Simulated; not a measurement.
# Sm4Se4, a composed functional: a self-consistent calculation at fixed positions

Program: an electronic-structure code (development build), plane waves with its own PAW datasets. The cell is strained, with displaced atoms. It was generated, and needn't be a real material.

## Input

Lengths are in Å, energies in eV and positions fractional. Keys for the starting density, mixing and convergence are left out.

```yaml
crystal:
  lattice:
    - [-3.2232, 3.367583, 6.290268]
    - [3.105147, -3.131338, 6.113119]
    - [2.977229, 3.062516, 0.029548]
  atoms:
    - { symbol: Sm, position: [0.956604, 0.023665, 0.114343], spin: 5.0 }
    - { symbol: Sm, position: [0.059094, 0.505492, 0.493077], spin: 5.0 }
    - { symbol: Sm, position: [0.504379, 0.019309, 0.575866], spin: 5.0 }
    - { symbol: Sm, position: [0.500612, 0.523398, 0.058783], spin: 5.0 }
    - { symbol: Se, position: [0.18485, 0.239392, 0.995713] }
    - { symbol: Se, position: [0.213213, 0.816969, 0.558933] }
    - { symbol: Se, position: [0.715792, 0.279271, 0.521569] }
    - { symbol: Se, position: [0.72531, 0.744331, 0.96102] }
kpoints:
  mp_grid: { grid: [3, 3, 4], shift: [0.5, 0.0, 0.5] }
magnetization:
  spin_polarized: true
scf:
  occupations: { method: fermi_dirac }
hamiltonian:
  pseudopotentials: { kind: paw }
  xc: { exchange: r2scan, correlation: pbe }
basis:
  ecutwfc: 500
```

## Result

- Free energy: -54954.6479 eV per cell, -6869.3310 eV per atom (its zero depends on the PAW datasets)
- Energy extrapolated to zero smearing: -54954.5311 eV per cell
- Valence electrons: 128
- k-points at the start of the run: 18
- Spin: collinear
- Total spin moment of the cell: about 24.0 μB

Electrons near each atom are the smooth valence density's integral over a sphere (radii in Å: Sm 1.40, Se 1.40). The spheres may overlap, only waves up to 11 Å⁻¹ are summed, and the values aren't ionic charges. The spin moments are the program's own, from other spheres that don't overlap.

| Atom | Electrons | Spin moment, μB |
|---|---|---|
| Sm 1 | 13.76 | 5.66 |
| Sm 2 | 13.72 | 5.74 |
| Sm 3 | 13.73 | 5.73 |
| Sm 4 | 13.74 | 5.74 |
| Se 5 | 15.21 | -0.07 |
| Se 6 | 15.15 | -0.07 |
| Se 7 | 15.21 | -0.06 |
| Se 8 | 15.17 | -0.06 |

Long-wave Fourier components of the smooth valence density, as the integral over the cell of the density times exp(-iG·r), in electrons:

| h k l | d, Å | Re | Im |
|---|---|---|---|
| 1 0 0 | 7.457 | 2.42 | 0.22 |
| 0 1 0 | 7.182 | 3.74 | -2.27 |
| 1 1 0 | 6.198 | 2.62 | -4.84 |
| 1 -1 0 | 4.531 | 2.53 | 2.03 |
| 0 0 1 | 4.269 | -1.70 | 3.23 |
| 2 1 0 | 3.817 | -5.82 | 7.08 |
| 1 0 1 | 3.754 | 2.10 | -2.28 |
| 2 0 0 | 3.728 | -5.26 | -26.0 |
| 1 2 0 | 3.705 | 1.47 | -2.41 |
| 0 1 -1 | 3.693 | 2.30 | -1.36 |
| 1 0 -1 | 3.658 | -1.14 | 13.1 |
| 0 1 1 | 3.648 | -7.70 | 5.75 |
| 0 2 0 | 3.591 | -4.27 | 1.95 |
| 1 1 1 | 3.537 | -9.20 | -23.5 |

This state isn't known to be the ground state. An open f shell has many self-consistent states, and a run often ends in a higher one.
